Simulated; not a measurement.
# SrTl, a composed functional: a self-consistent calculation at fixed positions

Program: an electronic-structure code (development build), plane waves with its own PAW datasets. The cell matches entry 1527197 of the Crystallography Open Database, at 1.034 times its volume per atom.

## Input

Lengths are in Å, energies in eV and positions fractional. Keys for the starting density, mixing and convergence are left out.

```yaml
crystal:
  lattice:
    - [4.082944, 0.0, 0.0]
    - [0.0, 4.082944, 0.0]
    - [0.0, 0.0, 4.082944]
  atoms:
    - { symbol: Sr, position: [0.0, 0.0, 0.0] }
    - { symbol: Tl, position: [0.5, 0.5, 0.5] }
kpoints:
  mp_grid: { grid: [5, 5, 5], shift: [0.5, 0.5, 0.5] }
magnetization:
  spin_polarized: false
scf:
  occupations: { method: fermi_dirac, width: 0.137 }
  lower_state_search: "off"
hamiltonian:
  pseudopotentials: { kind: paw }
  xc:
    exchange: { pbe: { weight: 1.0, kappa: 1.024, mu: 0.1842 } }
    correlation: pbe
basis:
  ecutwfc: 420
```

## Result

- Free energy: -14915.4693 eV per cell, -7457.7346 eV per atom (its zero depends on the PAW datasets)
- Energy extrapolated to zero smearing: -14915.4241 eV per cell
- Valence electrons: 23
- k-points at the start of the run: 10
- Spin: not polarised

Electrons near each atom are the smooth valence density's integral over a sphere (radii in Å: Sr 1.40, Tl 1.40). The spheres may overlap, only waves up to 11 Å⁻¹ are summed, and the values aren't ionic charges.

| Atom | Electrons |
|---|---|
| Sr 1 | 8.01 |
| Tl 2 | 11.30 |

Long-wave Fourier components of the smooth valence density, as its integral over the cell times exp(-iG·r), in electrons:

| h k l | d, Å | Re | Im |
|---|---|---|---|
| 0 0 1 | 4.083 | -2.88 | 0.00 |
| 0 1 0 | 4.083 | -2.88 | 0.00 |
| 1 0 0 | 4.083 | -2.88 | 0.00 |
| 0 1 1 | 2.887 | 11.0 | 0.00 |
| 0 1 -1 | 2.887 | 11.0 | 0.00 |
| 1 0 1 | 2.887 | 11.0 | 0.00 |
| 1 0 -1 | 2.887 | 11.0 | 0.00 |
| 1 1 0 | 2.887 | 11.0 | 0.00 |
| 1 -1 0 | 2.887 | 11.0 | 0.00 |
| 1 1 1 | 2.357 | -1.63 | 0.00 |
| 1 1 -1 | 2.357 | -1.63 | 0.00 |
| 1 -1 1 | 2.357 | -1.63 | 0.00 |
| 1 -1 -1 | 2.357 | -1.63 | 0.00 |
| 0 0 2 | 2.042 | 6.38 | 0.00 |

This state isn't known to be the ground state.
